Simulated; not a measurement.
# VIr3, r2SCAN: a self-consistent calculation at fixed positions

Program: an electronic-structure code (development build), plane waves with its own PAW datasets. The cell matches entry 1523511 of the Crystallography Open Database, at 1.002 times its volume per atom.

## Input

Lengths are in Å, energies in eV and positions fractional. Keys for the starting density, mixing and convergence are left out.

```yaml
crystal:
  lattice:
    - [3.815167, 0.0, 0.0]
    - [0.0, 3.815167, 0.0]
    - [0.0, 0.0, 3.815167]
  atoms:
    - { symbol: V, position: [0.0, 0.0, 0.0] }
    - { symbol: Ir, position: [0.0, 0.5, 0.5] }
    - { symbol: Ir, position: [0.5, 0.0, 0.5] }
    - { symbol: Ir, position: [0.5, 0.5, 0.0] }
kpoints:
  mp_grid: { grid: [5, 5, 5], shift: [0.0, 0.0, 0.0] }
magnetization:
  spin_polarized: false
scf:
  occupations: { method: fermi_dirac }
  lower_state_search: "off"
hamiltonian:
  pseudopotentials: { kind: paw }
  xc: r2scan
basis:
  ecutwfc: 500
```

## Result

- Free energy: -38765.3935 eV per cell, -9691.3484 eV per atom (its zero depends on the PAW datasets)
- Energy extrapolated to zero smearing: -38765.3484 eV per cell
- Valence electrons: 64
- k-points at the start of the run: 10
- Spin: not polarised

Electrons near each atom are the smooth valence density's integral over a sphere (radii in Å: V 1.40, Ir 1.40). The spheres may overlap, only waves up to 11 Å⁻¹ are summed, and the values aren't ionic charges.

| Atom | Electrons |
|---|---|
| V 1 | 12.46 |
| Ir 2 | 16.27 |
| Ir 3 | 16.27 |
| Ir 4 | 16.27 |

Long-wave Fourier components of the smooth valence density, as its integral over the cell times exp(-iG·r), in electrons:

| h k l | d, Å | Re | Im |
|---|---|---|---|
| 0 0 1 | 3.815 | -2.42 | 0.00 |
| 0 1 0 | 3.815 | -2.42 | 0.00 |
| 1 0 0 | 3.815 | -2.42 | 0.00 |
| 0 1 1 | 2.698 | -1.26 | 0.00 |
| 0 1 -1 | 2.698 | -1.26 | 0.00 |
| 1 0 1 | 2.698 | -1.26 | 0.00 |
| 1 0 -1 | 2.698 | -1.26 | 0.00 |
| 1 1 0 | 2.698 | -1.26 | 0.00 |
| 1 -1 0 | 2.698 | -1.26 | 0.00 |
| 1 1 1 | 2.203 | 26.3 | 0.00 |
| 1 1 -1 | 2.203 | 26.3 | 0.00 |
| 1 -1 1 | 2.203 | 26.3 | 0.00 |
| 1 -1 -1 | 2.203 | 26.3 | 0.00 |
| 0 0 2 | 1.908 | 20.8 | 0.00 |

This state isn't known to be the ground state.
